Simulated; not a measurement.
# P6Ta3, r2SCAN: a self-consistent calculation at fixed positions

Program: an electronic-structure code (development build), plane waves with its own PAW datasets. The cell is a slab in vacuum. It was generated, and needn't be a real material.

## Input

Lengths are in Å, energies in eV and positions fractional. Keys for the starting density, mixing and convergence are left out.

```yaml
crystal:
  lattice:
    - [4.94539, 0.0, 0.0]
    - [2.614712, 4.203405, 0.0]
    - [0.0, 0.0, 15.152448]
  atoms:
    - { symbol: P, position: [0.164291, 0.157783, 0.070513] }
    - { symbol: P, position: [0.825552, 0.299308, 0.22611] }
    - { symbol: P, position: [0.637888, 0.135926, 0.362281] }
    - { symbol: P, position: [0.822575, 0.829936, 0.076428] }
    - { symbol: P, position: [0.168395, 0.645476, 0.219323] }
    - { symbol: P, position: [0.302087, 0.800468, 0.36057] }
    - { symbol: Ta, position: [0.506664, 0.482855, 0.075642] }
    - { symbol: Ta, position: [0.481818, 0.983872, 0.219303] }
    - { symbol: Ta, position: [0.976528, 0.44655, 0.362777] }
kpoints:
  mp_grid: { grid: [4, 4, 1], shift: [0.0, 0.0, 0.0] }
magnetization:
  spin_polarized: false
scf:
  occupations: { method: fermi_dirac }
  lower_state_search: "off"
hamiltonian:
  pseudopotentials: { kind: paw }
  xc: r2scan
basis:
  ecutwfc: 500
```

## Result

- Free energy: -34387.2362 eV per cell, -3820.8040 eV per atom (its zero depends on the PAW datasets)
- Energy extrapolated to zero smearing: -34387.1811 eV per cell
- Valence electrons: 69
- k-points at the start of the run: 10
- Spin: not polarised

Electrons near each atom are the smooth valence density's integral over a sphere (radii in Å: P 1.39, Ta 1.40). The spheres may overlap, only waves up to 11 Å⁻¹ are summed, and the values aren't ionic charges.

| Atom | Electrons |
|---|---|
| P 1 | 4.45 |
| P 2 | 4.76 |
| P 3 | 4.54 |
| P 4 | 4.49 |
| P 5 | 4.68 |
| P 6 | 4.53 |
| Ta 7 | 10.97 |
| Ta 8 | 11.22 |
| Ta 9 | 11.04 |

Long-wave Fourier components of the smooth valence density, as the integral over the cell of the density times exp(-iG·r), in electrons:

| h k l | d, Å | Re | Im |
|---|---|---|---|
| 0 0 1 | 15.152 | 9.47 | -48.8 |
| 0 0 2 | 7.576 | -10.1 | -3.57 |
| 0 0 3 | 5.051 | 8.38 | -11.1 |
| 1 1 0 | 4.325 | -4.86 | -3.97 |
| 0 1 0 | 4.203 | -4.70 | -2.73 |
| 1 0 0 | 4.199 | -6.28 | 0.25 |
| 1 1 1 | 4.159 | 3.73 | 8.38 |
| 1 1 -1 | 4.159 | 10.4 | -4.50 |
| 0 1 1 | 4.050 | -1.91 | 1.68 |
| 0 1 -1 | 4.050 | 1.37 | 0.14 |
| 1 0 1 | 4.047 | -9.98 | 3.90 |
| 1 0 -1 | 4.047 | -9.89 | -4.65 |
| 0 0 4 | 3.788 | -7.20 | -8.24 |
| 1 1 2 | 3.756 | 11.4 | -5.43 |

This state isn't known to be the ground state.
